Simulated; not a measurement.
# TbRh5, PBE: a self-consistent calculation at fixed positions

Program: an electronic-structure code (development build), plane waves with its own PAW datasets. The cell matches entry 1523666 of the Crystallography Open Database, at 1.029 times its volume per atom.

## Input

Lengths are in Å, energies in eV and positions fractional. Keys for the starting density, mixing and convergence are left out.

```yaml
crystal:
  lattice:
    - [2.591742, 4.489024, 0.0]
    - [-2.591742, 4.489024, 0.0]
    - [0.0, 0.0, 4.331349]
  atoms:
    - { symbol: Tb, position: [0.0, 0.0, 0.0] }
    - { symbol: Rh, position: [0.5, 0.5, 0.5] }
    - { symbol: Rh, position: [0.5, 0.0, 0.5] }
    - { symbol: Rh, position: [1.0, 0.5, 0.5] }
    - { symbol: Rh, position: [0.3333, 0.3334, 0.0] }
    - { symbol: Rh, position: [0.6666, 0.6667, 0.0] }
kpoints:
  mp_grid: { grid: [4, 4, 4], shift: [0.0, 0.0, 0.0] }
magnetization:
  spin_polarized: false
scf:
  occupations: { method: fermi_dirac }
  lower_state_search: "off"
hamiltonian:
  pseudopotentials: { kind: paw }
  xc: pbe
basis:
  ecutwfc: 420
```

## Result

- Free energy: -41954.6650 eV per cell, -6992.4442 eV per atom (its zero depends on the PAW datasets)
- Energy extrapolated to zero smearing: -41954.1794 eV per cell
- Valence electrons: 104
- k-points at the start of the run: 21
- Spin: not polarised

Electrons near each atom are the smooth valence density's integral over a sphere (radii in Å: Tb 1.40, Rh 1.40). The spheres may overlap, only waves up to 11 Å⁻¹ are summed, and the values aren't ionic charges.

| Atom | Electrons |
|---|---|
| Tb 1 | 16.84 |
| Rh 2 | 16.44 |
| Rh 3 | 16.44 |
| Rh 4 | 16.44 |
| Rh 5 | 16.38 |
| Rh 6 | 16.38 |

Long-wave Fourier components of the smooth valence density, as its integral over the cell times exp(-iG·r), in electrons:

| h k l | d, Å | Re | Im |
|---|---|---|---|
| 0 1 0 | 4.489 | -12.5 | 0.00 |
| 1 0 0 | 4.489 | -12.5 | 0.00 |
| 1 1 0 | 4.489 | -12.5 | 0.00 |
| 0 0 1 | 4.331 | 1.16 | 0.00 |
| 0 1 1 | 3.117 | 11.9 | 0.00 |
| 0 1 -1 | 3.117 | 11.9 | 0.00 |
| 1 0 1 | 3.117 | 11.9 | 0.00 |
| 1 0 -1 | 3.117 | 11.9 | 0.00 |
| 1 1 1 | 3.117 | 11.9 | 0.00 |
| 1 1 -1 | 3.117 | 11.9 | 0.00 |
| 1 -1 0 | 2.592 | 19.4 | 0.01 |
| 1 2 0 | 2.592 | 19.4 | -0.01 |
| 2 1 0 | 2.592 | 19.4 | 0.01 |
| 0 2 0 | 2.244 | 24.5 | 0.00 |

This state isn't known to be the ground state.
